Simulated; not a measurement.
# F12Ba2, a composed functional: a self-consistent calculation at fixed positions

Program: an electronic-structure code (development build), plane waves with its own PAW datasets. The cell is a known structure type with other elements put in, at an estimated volume. It was generated, and needn't be a real material.

## Input

Lengths are in Å, energies in eV and positions fractional. Keys for the starting density, mixing and convergence are left out.

```yaml
crystal:
  lattice:
    - [5.645841, 0.0, 0.0]
    - [0.0, 4.558831, 0.0]
    - [-1.668186, 0.0, 9.821187]
  atoms:
    - { symbol: F, position: [0.6389, 0.75, 0.9044] }
    - { symbol: F, position: [0.3611, 0.25, 0.0956] }
    - { symbol: F, position: [0.2412, 0.75, 0.4589] }
    - { symbol: F, position: [0.7588, 0.25, 0.5411] }
    - { symbol: F, position: [0.8509, 0.75, 0.8921] }
    - { symbol: F, position: [0.1491, 0.25, 0.1079] }
    - { symbol: Ba, position: [0.32882, 0.25, 0.78207] }
    - { symbol: Ba, position: [0.67118, 0.75, 0.21793] }
    - { symbol: F, position: [0.062, 0.75, 0.8822] }
    - { symbol: F, position: [0.938, 0.25, 0.1178] }
    - { symbol: F, position: [0.2743, 0.75, 0.5831] }
    - { symbol: F, position: [0.7257, 0.25, 0.4169] }
    - { symbol: F, position: [0.2114, 0.75, 0.3358] }
    - { symbol: F, position: [0.7886, 0.25, 0.6642] }
kpoints:
  mp_grid: { grid: [3, 4, 2], shift: [0.0, 0.0, 0.0] }
magnetization:
  spin_polarized: false
scf:
  occupations: { method: fermi_dirac }
  lower_state_search: "off"
hamiltonian:
  pseudopotentials: { kind: paw }
  xc: { exchange: { rpw86: 0.48, b88: 0.52 }, correlation: pbe }
basis:
  ecutwfc: 420
```

## Result

- Free energy: -21671.4257 eV per cell, -1547.9590 eV per atom (its zero depends on the PAW datasets)
- Energy extrapolated to zero smearing: -21671.4257 eV per cell
- Valence electrons: 104
- k-points at the start of the run: 12
- Spin: not polarised

Electrons near each atom are the smooth valence density's integral over a sphere (radii in Å: F 0.96, Ba 1.40). The spheres may overlap, only waves up to 11 Å⁻¹ are summed, and the values aren't ionic charges.

| Atom | Electrons |
|---|---|
| F 1 | 7.28 |
| F 2 | 7.28 |
| F 3 | 8.06 |
| F 4 | 8.06 |
| F 5 | 8.03 |
| F 6 | 8.03 |
| Ba 7 | 7.26 |
| Ba 8 | 7.26 |
| F 9 | 7.31 |
| F 10 | 7.31 |
| F 11 | 7.29 |
| F 12 | 7.29 |
| F 13 | 7.32 |
| F 14 | 7.32 |

Long-wave Fourier components of the smooth valence density, as its integral over the cell times exp(-iG·r), in electrons:

| h k l | d, Å | Re | Im |
|---|---|---|---|
| 0 0 1 | 9.821 | 3.47 | 0.00 |
| 1 0 0 | 5.566 | 6.60 | 0.00 |
| 1 0 -1 | 5.233 | 10.9 | 0.00 |
| 0 0 2 | 4.911 | 8.00 | 0.00 |
| 1 0 1 | 4.528 | 0.08 | 0.00 |
| 0 1 1 | 4.135 | -5.09 | 0.00 |
| 0 1 -1 | 4.135 | 5.09 | 0.00 |
| 1 0 -2 | 4.033 | 6.25 | 0.00 |
| 1 1 0 | 3.527 | 13.1 | 0.00 |
| 1 -1 0 | 3.527 | -13.1 | 0.00 |
| 1 1 -1 | 3.437 | -31.3 | 0.00 |
| 1 -1 -1 | 3.437 | 31.3 | 0.00 |
| 1 0 2 | 3.410 | -2.54 | 0.00 |
| 0 1 2 | 3.341 | -35.1 | 0.00 |

This state isn't known to be the ground state.
